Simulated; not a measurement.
# KYS2, B3LYP5: a self-consistent calculation at fixed positions

Program: an electronic-structure code (development build), plane waves with its own PAW datasets. The cell is a known structure type with other elements put in, at an estimated volume. It was generated, and needn't be a real material.

## Input

Lengths are in Å, energies in eV and positions fractional. Keys for the starting density, mixing and convergence are left out.

```yaml
crystal:
  lattice:
    - [2.028273, 3.51307, 0.0]
    - [-2.028273, 3.51307, 0.0]
    - [-2.028273, 1.17102, 7.403739]
  atoms:
    - { symbol: K, position: [0.0, 0.0, 0.0] }
    - { symbol: "Y", position: [0.5, 0.0, 0.5] }
    - { symbol: S, position: [0.23407, 0.53186, 0.70221] }
    - { symbol: S, position: [0.76593, 0.46814, 0.29779] }
kpoints:
  mp_grid: { grid: [3, 3, 2], shift: [0, 0, 0] }
magnetization:
  spin_polarized: false
scf:
  occupations: { method: fermi_dirac, width: 0.0451 }
hamiltonian:
  pseudopotentials: { kind: paw }
  xc: b3lyp5
basis:
  ecutwfc: 420
```

## Result

The hybrid ran on the mesh above. Its free energy and density were then corrected to a 5×5×3 mesh, by adding the change that a BLYP run showed between the two meshes.

- Free energy: -7216.9073 eV per cell, -1804.2268 eV per atom (its zero depends on the PAW datasets)
- Valence electrons: 32
- k-points at the start of the run: 8
- Spin: not polarised

Electrons near each atom are the smooth valence density's integral over a sphere (radii in Å: K 1.40, Y 1.40, S 1.32). The spheres may overlap, only waves up to 11 Å⁻¹ are summed, and the values aren't ionic charges.

| Atom | Electrons |
|---|---|
| K 1 | 7.85 |
| Y 2 | 8.75 |
| S 3 | 5.43 |
| S 4 | 5.43 |

Long-wave Fourier components of the smooth valence density, as its integral over the cell times exp(-iG·r), in electrons:

| h k l | d, Å | Re | Im |
|---|---|---|---|
| 0 0 1 | 7.404 | -4.63 | 0.00 |
| 0 0 2 | 3.702 | 6.25 | 0.00 |
| 1 0 0 | 3.470 | 0.38 | 0.00 |
| 0 1 1 | 3.470 | 0.38 | 0.00 |
| 1 1 0 | 3.470 | 0.38 | 0.00 |
| 1 0 -1 | 3.349 | 5.02 | 0.00 |
| 0 1 0 | 3.349 | 5.02 | 0.00 |
| 1 1 1 | 3.349 | 5.02 | 0.00 |
| 0 1 2 | 2.969 | 15.1 | 0.00 |
| 1 0 1 | 2.969 | 15.1 | 0.00 |
| 1 1 -1 | 2.969 | 15.1 | 0.00 |
| 1 0 -2 | 2.756 | 2.17 | 0.00 |
| 0 1 -1 | 2.756 | 2.17 | 0.00 |
| 1 1 2 | 2.756 | 2.17 | 0.00 |

This state isn't known to be the ground state.
